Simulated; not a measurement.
# W2Fe2O8, PBE +U: a self-consistent calculation at fixed positions

Program: an electronic-structure code (development build), plane waves with its own PAW datasets. The cell matches entry 9000224 of the Crystallography Open Database, at 1.045 times its volume per atom. It carries a charge of +1 e.

## Input

Lengths are in Å, energies in eV and positions fractional. Keys for the starting density, mixing and convergence are left out.

```yaml
crystal:
  lattice:
    - [4.82050386, 0.0, 0.0]
    - [0.0, 5.80490149, 0.0]
    - [-0.01496893, 0.0, 5.04374901]
  atoms:
    - { symbol: W, position: [0.0, 0.1808, 0.25] }
    - { symbol: W, position: [0.0, 0.8192, 0.75] }
    - { symbol: Fe, position: [0.5, 0.3215, 0.75] }
    - { symbol: Fe, position: [0.5, 0.6785, 0.25] }
    - { symbol: O, position: [0.2158, 0.1068, 0.5833] }
    - { symbol: O, position: [0.7842, 0.1068, 0.9167] }
    - { symbol: O, position: [0.7842, 0.8932, 0.4167] }
    - { symbol: O, position: [0.2158, 0.8932, 0.0833] }
    - { symbol: O, position: [0.2623, 0.385, 0.0912] }
    - { symbol: O, position: [0.7377, 0.385, 0.4088] }
    - { symbol: O, position: [0.7377, 0.615, 0.9088] }
    - { symbol: O, position: [0.2623, 0.615, 0.5912] }
kpoints:
  mp_grid: { grid: [4, 3, 4], shift: [0.5, 0.0, 0.0] }
magnetization:
  spin_polarized: true
scf:
  occupations: { method: fermi_dirac }
hamiltonian:
  pseudopotentials: { kind: paw }
  xc: pbe
  hubbard:
    projectors: all-electron-ortho-atomic
    sites: [{ species: W, l: d, u_eff: 2.17 }]
total_charge: 1
basis:
  ecutwfc: 420
```

## Result

- Free energy: -34276.4386 eV per cell, -2856.3699 eV per atom (its zero depends on the PAW datasets)
- Energy extrapolated to zero smearing: -34276.3374 eV per cell
- Valence electrons: 107
- k-points at the start of the run: 24 (the crystal's symmetry wasn't imposed)
- Spin: collinear
- Total spin moment of the cell: about 0.0 μB

Electrons near each atom are the smooth valence density's integral over a sphere (radii in Å: W 1.40, Fe 1.40, O 0.95). The spheres may overlap, only waves up to 11 Å⁻¹ are summed, and the values aren't ionic charges. The spin moments are the program's own, from other spheres that don't overlap.

| Atom | Electrons | Spin moment, μB |
|---|---|---|
| W 1 | 12.64 | 0.00 |
| W 2 | 12.64 | 0.00 |
| Fe 3 | 15.25 | -3.59 |
| Fe 4 | 15.25 | 3.59 |
| O 5 | 5.69 | -0.06 |
| O 6 | 5.69 | -0.06 |
| O 7 | 5.69 | 0.06 |
| O 8 | 5.69 | 0.06 |
| O 9 | 5.65 | -0.02 |
| O 10 | 5.66 | -0.02 |
| O 11 | 5.66 | 0.02 |
| O 12 | 5.66 | 0.02 |

Long-wave Fourier components of the smooth valence density, as the integral over the cell of the density times exp(-iG·r), in electrons:

| h k l | d, Å | Re | Im |
|---|---|---|---|
| 0 1 0 | 5.805 | -2.15 | 0.00 |
| 1 0 0 | 4.821 | -3.64 | 0.00 |
| 0 1 1 | 3.807 | 5.65 | 0.00 |
| 0 1 -1 | 3.807 | -5.65 | 0.00 |
| 1 1 0 | 3.708 | 22.3 | 0.00 |
| 1 -1 0 | 3.708 | 22.3 | 0.00 |
| 1 1 -1 | 2.991 | 30.6 | 0.00 |
| 1 -1 -1 | 2.991 | -30.6 | 0.00 |
| 1 1 1 | 2.985 | -31.6 | 0.00 |
| 1 -1 1 | 2.985 | 31.6 | 0.00 |
| 0 2 0 | 2.902 | -16.4 | 0.00 |
| 0 0 2 | 2.522 | -17.3 | 0.00 |
| 0 2 1 | 2.516 | -8.56 | 0.00 |
| 0 2 -1 | 2.516 | 8.56 | 0.00 |

This state isn't known to be the ground state.
